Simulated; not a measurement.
# Co3Ba3O6, a composed functional: a self-consistent calculation at fixed positions

Program: an electronic-structure code (development build), plane waves with its own PAW datasets. The cell matches entry 2310969 of the Crystallography Open Database, at 0.989 times its volume per atom.

## Input

Lengths are in Å, energies in eV and positions fractional. Keys for the starting density, mixing and convergence are left out.

```yaml
crystal:
  lattice:
    - [5.82919244, 0.0, 0.0]
    - [-2.91459622, 5.04823012, 0.0]
    - [0.0, 0.0, 6.70606241]
  atoms:
    - { symbol: Co, position: [0.5, 0.0, 0.3333] }
    - { symbol: Co, position: [0.0, 0.5, 0.66663] }
    - { symbol: Co, position: [0.5, 0.5, 0.99997] }
    - { symbol: Ba, position: [0.65, 0.0, 0.8333] }
    - { symbol: Ba, position: [0.0, 0.65, 0.16663] }
    - { symbol: Ba, position: [0.35, 0.35, 0.49997] }
    - { symbol: O, position: [0.41, 0.19, 0.15] }
    - { symbol: O, position: [0.81, 0.22, 0.48333] }
    - { symbol: O, position: [0.78, 0.59, 0.81667] }
    - { symbol: O, position: [0.19, 0.41, 0.85] }
    - { symbol: O, position: [0.22, 0.81, 0.51667] }
    - { symbol: O, position: [0.59, 0.78, 0.18333] }
kpoints:
  mp_grid: { grid: [4, 4, 3], shift: [0.0, 0.0, 0.0] }
magnetization:
  spin_polarized: false
scf:
  occupations: { method: fermi_dirac }
  lower_state_search: "off"
hamiltonian:
  pseudopotentials: { kind: paw }
  xc: { exchange: pbe, correlation: lda }
basis:
  ecutwfc: 420
```

## Result

- Free energy: -36961.2899 eV per cell, -3080.1075 eV per atom (its zero depends on the PAW datasets)
- Energy extrapolated to zero smearing: -36961.0923 eV per cell
- Valence electrons: 117
- k-points at the start of the run: 10
- Spin: not polarised

Electrons near each atom are the smooth valence density's integral over a sphere (radii in Å: Co 1.39, Ba 1.40, O 0.95). The spheres may overlap, only waves up to 11 Å⁻¹ are summed, and the values aren't ionic charges.

| Atom | Electrons |
|---|---|
| Co 1 | 17.52 |
| Co 2 | 17.52 |
| Co 3 | 17.52 |
| Ba 4 | 7.45 |
| Ba 5 | 7.45 |
| Ba 6 | 7.45 |
| O 7 | 5.68 |
| O 8 | 5.69 |
| O 9 | 5.69 |
| O 10 | 5.68 |
| O 11 | 5.69 |
| O 12 | 5.69 |

Long-wave Fourier components of the smooth valence density, as the integral over the cell of the density times exp(-iG·r), in electrons:

| h k l | d, Å | Re | Im |
|---|---|---|---|
| 0 1 0 | 5.048 | -19.4 | 0.00 |
| 1 0 0 | 5.048 | -19.4 | 0.00 |
| 1 -1 0 | 5.048 | -19.4 | 0.00 |
| 0 1 1 | 4.033 | -12.6 | -21.8 |
| 0 1 -1 | 4.033 | -18.9 | 32.7 |
| 1 0 1 | 4.033 | -18.9 | 32.7 |
| 1 0 -1 | 4.033 | -12.6 | -21.8 |
| 1 -1 1 | 4.033 | 25.1 | 0.00 |
| 1 -1 -1 | 4.033 | 37.8 | -0.01 |
| 2 -1 0 | 2.915 | -21.8 | -5.45 |
| 1 1 0 | 2.915 | -21.8 | 5.45 |
| 1 -2 0 | 2.915 | -21.8 | 5.45 |
| 0 1 2 | 2.793 | -5.97 | 10.3 |
| 0 1 -2 | 2.793 | -13.3 | -23.0 |

This state isn't known to be the ground state. Spin polarisation was switched off, and a magnetic state may lie much lower.
